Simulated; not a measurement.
# P2Ni2Y, LC-ωPBE: a self-consistent calculation at fixed positions

Program: an electronic-structure code (development build), plane waves with its own PAW datasets. The cell matches entry 1538586 of the Crystallography Open Database, at 0.977 times its volume per atom.

## Input

Lengths are in Å, energies in eV and positions fractional. Keys for the starting density, mixing and convergence are left out.

```yaml
crystal:
  lattice:
    - [0.0, 3.829287, 0.0]
    - [3.829287, 0.0, 0.0]
    - [1.914644, 1.914644, -4.630074]
  atoms:
    - { symbol: P, position: [0.375, 0.375, 0.25] }
    - { symbol: P, position: [0.625, 0.625, 0.75] }
    - { symbol: Ni, position: [0.75, 0.25, 0.5] }
    - { symbol: Ni, position: [0.25, 0.75, 0.5] }
    - { symbol: "Y", position: [0.0, 0.0, 0.0] }
kpoints:
  mp_grid: { grid: [3, 3, 3], shift: [0, 0, 0] }
magnetization:
  spin_polarized: false
scf:
  occupations: { method: gaussian, width: 0.0149 }
hamiltonian:
  pseudopotentials: { kind: paw }
  xc: lc_wpbe
basis:
  ecutwfc: 420
```

## Result

The hybrid ran on the mesh above. Its free energy and density were then corrected to a 5×5×4 mesh, by adding the change that a PBE run showed between the two meshes.

- Free energy: -17046.6040 eV per cell, -3409.3208 eV per atom (its zero depends on the PAW datasets)
- Valence electrons: 57
- k-points at the start of the run: 6
- Spin: not polarised

Electrons near each atom are the smooth valence density's integral over a sphere (radii in Å: P 1.39, Ni 1.38, Y 1.40). The spheres may overlap, only waves up to 11 Å⁻¹ are summed, and the values aren't ionic charges.

| Atom | Electrons |
|---|---|
| P 1 | 5.18 |
| P 2 | 5.18 |
| Ni 3 | 18.41 |
| Ni 4 | 18.41 |
| Y 5 | 8.97 |

Long-wave Fourier components of the smooth valence density, as its integral over the cell times exp(-iG·r), in electrons:

| h k l | d, Å | Re | Im |
|---|---|---|---|
| 0 0 1 | 4.630 | -24.1 | 0.00 |
| 0 1 0 | 3.539 | 2.85 | 0.00 |
| 0 1 1 | 3.539 | 2.85 | 0.00 |
| 1 0 0 | 3.539 | 2.85 | 0.00 |
| 1 0 1 | 3.539 | 2.85 | 0.00 |
| 1 1 1 | 2.708 | -18.7 | 0.00 |
| 1 -1 0 | 2.708 | -18.8 | 0.00 |
| 0 1 2 | 2.403 | 5.15 | 0.00 |
| 0 1 -1 | 2.403 | 5.15 | 0.00 |
| 1 0 2 | 2.403 | 5.15 | 0.00 |
| 1 0 -1 | 2.403 | 5.15 | 0.00 |
| 1 1 0 | 2.337 | 27.3 | 0.00 |
| 1 1 2 | 2.337 | 27.3 | 0.00 |
| 1 -1 1 | 2.337 | 27.3 | 0.00 |

This state isn't known to be the ground state.
